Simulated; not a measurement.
# AuGd2B4Al6, r2SCAN: a self-consistent calculation at fixed positions

Program: an electronic-structure code (development build), plane waves with its own PAW datasets. The cell is disordered. It was generated, and needn't be a real material.

## Input

Lengths are in Å, energies in eV and positions fractional. Keys for the starting density, mixing and convergence are left out.

```yaml
crystal:
  lattice:
    - [5.996859, -0.062783, 1.409471]
    - [0.527893, 6.382672, 0.135263]
    - [0.855028, -0.019583, 5.813136]
  atoms:
    - { symbol: Au, position: [0.583185, 0.114505, 0.897098] }
    - { symbol: Gd, position: [0.331811, 0.700908, 0.248382] }
    - { symbol: Gd, position: [0.037048, 0.323047, 0.797401] }
    - { symbol: B, position: [0.091492, 0.706536, 0.939639] }
    - { symbol: B, position: [0.445551, 0.101646, 0.327998] }
    - { symbol: B, position: [0.817873, 0.682037, 0.257595] }
    - { symbol: B, position: [0.218502, 0.98212, 0.956249] }
    - { symbol: Al, position: [0.077969, 0.32554, 0.282922] }
    - { symbol: Al, position: [0.667719, 0.370393, 0.301504] }
    - { symbol: Al, position: [0.769844, 0.72596, 0.808357] }
    - { symbol: Al, position: [0.853882, 0.017585, 0.313257] }
    - { symbol: Al, position: [0.491987, 0.492865, 0.733272] }
    - { symbol: Al, position: [0.499515, 0.867056, 0.607889] }
kpoints:
  mp_grid: { grid: [3, 3, 4], shift: [0.0, 0.5, 0.5] }
magnetization:
  spin_polarized: false
scf:
  occupations: { method: gaussian, width: 0.0336 }
  lower_state_search: standard
hamiltonian:
  pseudopotentials: { kind: paw }
  xc: r2scan
basis:
  ecutwfc: 500
```

## Result

- Free energy: -35703.5726 eV per cell, -2746.4287 eV per atom (its zero depends on the PAW datasets)
- Energy extrapolated to zero smearing: -35703.5704 eV per cell
- Valence electrons: 85
- k-points at the start of the run: 18
- Spin: not polarised

Electrons near each atom are the smooth valence density's integral over a sphere (radii in Å: Au 1.40, Gd 1.40, B 1.15, Al 1.40). The spheres may overlap, only waves up to 11 Å⁻¹ are summed, and the values aren't ionic charges.

| Atom | Electrons |
|---|---|
| Au 1 | 18.01 |
| Gd 2 | 15.96 |
| Gd 3 | 15.96 |
| B 4 | 2.56 |
| B 5 | 2.51 |
| B 6 | 2.58 |
| B 7 | 2.64 |
| Al 8 | 2.15 |
| Al 9 | 2.45 |
| Al 10 | 2.18 |
| Al 11 | 2.30 |
| Al 12 | 2.27 |
| Al 13 | 2.50 |

Long-wave Fourier components of the smooth valence density, as its integral over the cell times exp(-iG·r), in electrons:

| h k l | d, Å | Re | Im |
|---|---|---|---|
| 0 1 0 | 6.388 | 2.58 | -6.88 |
| 1 0 0 | 5.715 | -7.49 | -6.61 |
| 0 0 1 | 5.463 | 18.1 | 5.69 |
| 1 0 1 | 4.962 | -13.7 | 11.7 |
| 1 1 0 | 4.413 | -2.80 | 0.40 |
| 0 1 1 | 4.156 | 32.8 | -4.10 |
| 0 1 -1 | 4.147 | -18.7 | -12.3 |
| 1 -1 0 | 4.120 | -25.4 | 14.9 |
| 1 1 1 | 4.042 | -4.97 | -12.6 |
| 1 -1 1 | 3.806 | -13.8 | -3.34 |
| 1 0 -1 | 3.378 | 6.66 | -7.15 |
| 0 2 0 | 3.194 | -14.3 | -11.4 |
| 1 1 -1 | 3.036 | -2.79 | 23.4 |
| 2 0 1 | 3.029 | 27.4 | 6.85 |

This state isn't known to be the ground state.
